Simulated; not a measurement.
# Cs2O4H6, PBE: a self-consistent calculation at fixed positions

Program: an electronic-structure code (development build), plane waves with its own PAW datasets. The cell is a slab in vacuum. It was generated, and needn't be a real material.

## Input

Lengths are in Å, energies in eV and positions fractional. Keys for the starting density, mixing and convergence are left out.

```yaml
crystal:
  lattice:
    - [4.318139, 0.0, 0.0]
    - [1.953995, -10.098263, 0.0]
    - [0.0, 0.0, 20.3908318]
  atoms:
    - { symbol: Cs, position: [0.734218, 0.016718, 0.56893322] }
    - { symbol: Cs, position: [0.052654, 0.299686, 0.45648225] }
    - { symbol: O, position: [0.555818, 0.366974, 0.56118733] }
    - { symbol: O, position: [0.361529, 0.78419, 0.5290137] }
    - { symbol: O, position: [0.269366, 0.980932, 0.45696796] }
    - { symbol: O, position: [0.48494, 0.54205, 0.49754494] }
    - { symbol: H, position: [0.524911, 0.436579, 0.53149985] }
    - { symbol: H, position: [0.289627, 0.882552, 0.49117668] }
    - { symbol: H, position: [0.491408, 0.006319, 0.43290412] }
    - { symbol: H, position: [0.483556, 0.519057, 0.43106678] }
    - { symbol: H, position: [0.972981, 0.01697, 0.43196634] }
    - { symbol: H, position: [0.407637, 0.657423, 0.51196694] }
kpoints:
  mp_grid: { grid: [4, 2, 1], shift: [0.5, 0.5, 0.0] }
magnetization:
  spin_polarized: false
scf:
  occupations: { method: fermi_dirac }
hamiltonian:
  pseudopotentials: { kind: paw }
  xc: pbe
basis:
  ecutwfc: 420
efield:
  axis: 3
  dipole_correction: true
```

## Result

- Free energy: -13700.8225 eV per cell, -1141.7352 eV per atom (its zero depends on the PAW datasets)
- Energy extrapolated to zero smearing: -13700.6930 eV per cell
- Valence electrons: 48
- k-points at the start of the run: 4
- Spin: not polarised

Electrons near each atom are the smooth valence density's integral over a sphere (radii in Å: Cs 1.40, O 0.95, H 0.66). The spheres may overlap, only waves up to 11 Å⁻¹ are summed, and the values aren't ionic charges.

| Atom | Electrons |
|---|---|
| Cs 1 | 6.68 |
| Cs 2 | 6.68 |
| O 3 | 5.71 |
| O 4 | 5.57 |
| O 5 | 5.70 |
| O 6 | 5.61 |
| H 7 | 1.32 |
| H 8 | 0.77 |
| H 9 | 0.70 |
| H 10 | 0.53 |
| H 11 | 0.54 |
| H 12 | 0.72 |

Long-wave Fourier components of the smooth valence density, as its integral over the cell times exp(-iG·r), in electrons:

| h k l | d, Å | Re | Im |
|---|---|---|---|
| 0 0 1 | 20.391 | -45.2 | 2.05 |
| 0 0 2 | 10.195 | 37.5 | -3.44 |
| 0 1 0 | 10.098 | 2.89 | -3.56 |
| 0 1 1 | 9.049 | -2.92 | 3.10 |
| 0 1 -1 | 9.049 | -1.49 | 2.60 |
| 0 1 2 | 7.175 | 1.81 | -1.02 |
| 0 1 -2 | 7.175 | -1.01 | -0.87 |
| 0 0 3 | 6.797 | -26.9 | 3.76 |
| 0 1 3 | 5.639 | -0.21 | -2.30 |
| 0 1 -3 | 5.639 | 3.96 | -0.92 |
| 0 0 4 | 5.098 | 15.9 | -3.07 |
| 0 2 0 | 5.049 | 7.71 | 8.88 |
| 0 2 1 | 4.901 | -8.14 | -8.23 |
| 0 2 -1 | 4.901 | -5.94 | -8.34 |

This state isn't known to be the ground state.
